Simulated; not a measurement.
# S6Mg2N4, r2SCAN: a self-consistent calculation at fixed positions

Program: an electronic-structure code (development build), plane waves with its own PAW datasets. The cell is disordered. It was generated, and needn't be a real material.

## Input

Lengths are in Å, energies in eV and positions fractional. Keys for the starting density, mixing and convergence are left out.

```yaml
crystal:
  lattice:
    - [6.515156, -0.576456, -0.592069]
    - [-0.928085, 6.11596, 1.007224]
    - [0.282787, 1.140606, 7.022915]
  atoms:
    - { symbol: S, position: [0.74481, 0.37141, 0.706494] }
    - { symbol: S, position: [0.110202, 0.63673, 0.849838] }
    - { symbol: Mg, position: [0.378059, 0.042979, 0.002047] }
    - { symbol: Mg, position: [0.749001, 0.262801, 0.301957] }
    - { symbol: S, position: [0.237725, 0.353632, 0.221379] }
    - { symbol: S, position: [0.889884, 0.794391, 0.389772] }
    - { symbol: "N", position: [0.123029, 0.492253, 0.505299] }
    - { symbol: "N", position: [0.267595, 0.108202, 0.589695] }
    - { symbol: S, position: [0.763902, 0.756732, 0.001799] }
    - { symbol: S, position: [0.519014, 0.827175, 0.648616] }
    - { symbol: "N", position: [0.979866, 0.173566, 0.985016] }
    - { symbol: "N", position: [0.481373, 0.68507, 0.336931] }
kpoints:
  mp_grid: { grid: [3, 3, 3], shift: [0.5, 0.5, 0.0] }
magnetization:
  spin_polarized: false
scf:
  occupations: { method: fermi_dirac }
  lower_state_search: "off"
hamiltonian:
  pseudopotentials: { kind: paw }
  xc: r2scan
basis:
  ecutwfc: 500
```

## Result

- Free energy: -10800.7832 eV per cell, -900.0653 eV per atom (its zero depends on the PAW datasets)
- Energy extrapolated to zero smearing: -10800.5994 eV per cell
- Valence electrons: 76
- k-points at the start of the run: 14
- Spin: not polarised

Electrons near each atom are the smooth valence density's integral over a sphere (radii in Å: S 1.32, Mg 1.40, N 1.02). The spheres may overlap, only waves up to 11 Å⁻¹ are summed, and the values aren't ionic charges.

| Atom | Electrons |
|---|---|
| S 1 | 4.83 |
| S 2 | 4.77 |
| Mg 3 | 8.39 |
| Mg 4 | 8.36 |
| S 5 | 4.80 |
| S 6 | 4.78 |
| N 7 | 4.08 |
| N 8 | 4.11 |
| S 9 | 4.82 |
| S 10 | 4.78 |
| N 11 | 4.16 |
| N 12 | 4.14 |

Long-wave Fourier components of the smooth valence density, as its integral over the cell times exp(-iG·r), in electrons:

| h k l | d, Å | Re | Im |
|---|---|---|---|
| 0 0 1 | 6.772 | 0.31 | -4.54 |
| 1 0 0 | 6.363 | -0.24 | 0.50 |
| 0 1 0 | 5.787 | 1.39 | -3.84 |
| 0 1 1 | 5.256 | 3.18 | 0.19 |
| 1 -1 0 | 4.906 | -7.83 | 0.39 |
| 1 0 1 | 4.669 | 5.09 | -1.82 |
| 1 0 -1 | 4.605 | -4.54 | -3.22 |
| 1 -1 -1 | 4.540 | -4.01 | -0.17 |
| 0 1 -1 | 3.859 | 13.8 | -3.79 |
| 1 1 0 | 3.847 | -7.74 | -7.07 |
| 1 1 1 | 3.695 | -1.59 | -7.76 |
| 1 -1 1 | 3.576 | 6.01 | -6.89 |
| 0 1 2 | 3.407 | 6.93 | -0.08 |
| 0 0 2 | 3.386 | 4.71 | 4.73 |

This state isn't known to be the ground state.
